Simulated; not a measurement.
# Na5ReO6, r2SCAN: a self-consistent calculation at fixed positions

Program: an electronic-structure code (development build), plane waves with its own PAW datasets. The cell is strained, with displaced atoms. It was generated, and needn't be a real material.

## Input

Lengths are in Å, energies in eV and positions fractional. Keys for the starting density, mixing and convergence are left out.

```yaml
crystal:
  lattice:
    - [2.836086, 4.21711, -0.01355]
    - [2.843858, -4.222173, 0.005294]
    - [2.015287, 0.009508, -5.269127]
  atoms:
    - { symbol: Na, position: [0.689064, 0.332157, 0.999595] }
    - { symbol: Na, position: [0.308355, 0.655499, 0.996674] }
    - { symbol: Na, position: [0.836936, 0.164048, 0.49072] }
    - { symbol: Na, position: [0.18454, 0.813865, 0.513362] }
    - { symbol: Na, position: [0.528776, 0.524288, 0.481232] }
    - { symbol: Re, position: [0.01207, 0.008002, 0.993824] }
    - { symbol: O, position: [0.652429, 0.94888, 0.202164] }
    - { symbol: O, position: [0.070954, 0.350894, 0.786805] }
    - { symbol: O, position: [0.36996, 0.076965, 0.770928] }
    - { symbol: O, position: [0.906817, 0.644349, 0.21794] }
    - { symbol: O, position: [0.81988, 0.811792, 0.792144] }
    - { symbol: O, position: [0.183682, 0.209639, 0.202173] }
kpoints:
  mp_grid: { grid: [4, 4, 4], shift: [0.0, 0.0, 0.0] }
magnetization:
  spin_polarized: false
scf:
  occupations: { method: fermi_dirac }
  lower_state_search: "off"
hamiltonian:
  pseudopotentials: { kind: paw }
  xc: r2scan
basis:
  ecutwfc: 500
```

## Result

- Free energy: -21740.0444 eV per cell, -1811.6704 eV per atom (its zero depends on the PAW datasets)
- Energy extrapolated to zero smearing: -21740.0444 eV per cell
- Valence electrons: 96
- k-points at the start of the run: 36
- Spin: not polarised

Electrons near each atom are the smooth valence density's integral over a sphere (radii in Å: Na 1.40, Re 1.40, O 0.95). The spheres may overlap, only waves up to 11 Å⁻¹ are summed, and the values aren't ionic charges.

| Atom | Electrons |
|---|---|
| Na 1 | 9.06 |
| Na 2 | 8.89 |
| Na 3 | 8.74 |
| Na 4 | 8.59 |
| Na 5 | 8.77 |
| Re 6 | 15.66 |
| O 7 | 5.88 |
| O 8 | 5.92 |
| O 9 | 5.83 |
| O 10 | 5.88 |
| O 11 | 5.84 |
| O 12 | 5.84 |

Long-wave Fourier components of the smooth valence density, as the integral over the cell of the density times exp(-iG·r), in electrons:

| h k l | d, Å | Re | Im |
|---|---|---|---|
| 0 0 1 | 5.266 | 11.9 | 0.10 |
| 0 1 0 | 4.496 | 8.99 | -0.36 |
| 1 0 0 | 4.483 | 11.8 | 1.18 |
| 1 -1 0 | 4.220 | 6.43 | 1.46 |
| 1 0 1 | 4.085 | 11.9 | -0.04 |
| 0 1 1 | 4.081 | 6.21 | -0.75 |
| 1 -1 1 | 3.300 | 4.54 | -0.95 |
| 1 -1 -1 | 3.286 | 1.79 | 1.30 |
| 0 1 -1 | 3.001 | 1.24 | -3.83 |
| 1 0 -1 | 2.992 | 0.43 | -1.72 |
| 1 1 1 | 2.806 | -2.81 | 2.06 |
| 1 0 2 | 2.652 | -4.15 | -0.51 |
| 1 1 0 | 2.651 | 16.8 | -1.37 |
| 0 1 2 | 2.647 | -3.75 | -0.88 |

This state isn't known to be the ground state.
